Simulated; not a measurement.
# Na2N4P2, PBE: a self-consistent calculation at fixed positions

Program: an electronic-structure code (development build), plane waves with its own PAW datasets. The cell is strained, with displaced atoms. It was generated, and needn't be a real material.

## Input

Lengths are in Å, energies in eV and positions fractional. Keys for the starting density, mixing and convergence are left out.

```yaml
crystal:
  lattice:
    - [-2.438031, 2.351067, 3.518617]
    - [2.480454, -2.384067, 3.572374]
    - [2.500047, 2.446083, -3.542137]
  atoms:
    - { symbol: Na, position: [0.50139, 0.499639, 0.970138] }
    - { symbol: Na, position: [0.233486, 0.752681, 0.488795] }
    - { symbol: "N", position: [0.381721, 0.252457, 0.397894] }
    - { symbol: "N", position: [0.768277, 0.108352, 0.092186] }
    - { symbol: "N", position: [0.855234, 8.1e-05, 0.612293] }
    - { symbol: "N", position: [0.011024, 0.617459, 0.874144] }
    - { symbol: P, position: [0.994173, 0.002326, 0.96531] }
    - { symbol: P, position: [0.76583, 0.24238, 0.497582] }
kpoints:
  mp_grid: { grid: [5, 5, 5], shift: [0.0, 0.0, 0.5] }
magnetization:
  spin_polarized: false
scf:
  occupations: { method: fermi_dirac }
  lower_state_search: "off"
hamiltonian:
  pseudopotentials: { kind: paw }
  xc: pbe
basis:
  ecutwfc: 420
```

## Result

- Free energy: -6023.2003 eV per cell, -752.9000 eV per atom (its zero depends on the PAW datasets)
- Energy extrapolated to zero smearing: -6023.2003 eV per cell
- Valence electrons: 48
- k-points at the start of the run: 63
- Spin: not polarised

Electrons near each atom are the smooth valence density's integral over a sphere (radii in Å: Na 1.40, N 1.02, P 1.39). The spheres may overlap, only waves up to 11 Å⁻¹ are summed, and the values aren't ionic charges.

| Atom | Electrons |
|---|---|
| Na 1 | 8.59 |
| Na 2 | 8.51 |
| N 3 | 5.23 |
| N 4 | 5.39 |
| N 5 | 5.64 |
| N 6 | 5.24 |
| P 7 | 8.19 |
| P 8 | 7.54 |

Long-wave Fourier components of the smooth valence density, as the integral over the cell of the density times exp(-iG·r), in electrons:

| h k l | d, Å | Re | Im |
|---|---|---|---|
| 0 1 0 | 4.098 | -0.29 | 0.73 |
| 1 0 -1 | 4.051 | 0.01 | 2.70 |
| 0 1 -1 | 3.991 | -2.16 | 0.30 |
| 1 0 0 | 3.954 | 0.23 | -0.40 |
| 1 1 -1 | 3.545 | 1.33 | -1.81 |
| 0 0 1 | 3.499 | -0.22 | 2.11 |
| 1 -1 0 | 3.411 | -0.02 | 0.64 |
| 1 1 0 | 2.492 | 14.1 | 9.34 |
| 1 -1 -1 | 2.490 | 8.11 | 0.37 |
| 1 1 -2 | 2.489 | 14.2 | 6.52 |
| 0 2 -1 | 2.477 | 14.1 | -10.1 |
| 2 0 -1 | 2.439 | 13.1 | -7.89 |
| 1 -1 1 | 2.398 | 7.50 | 2.27 |
| 1 2 -1 | 2.145 | -7.04 | -7.05 |

This state isn't known to be the ground state.
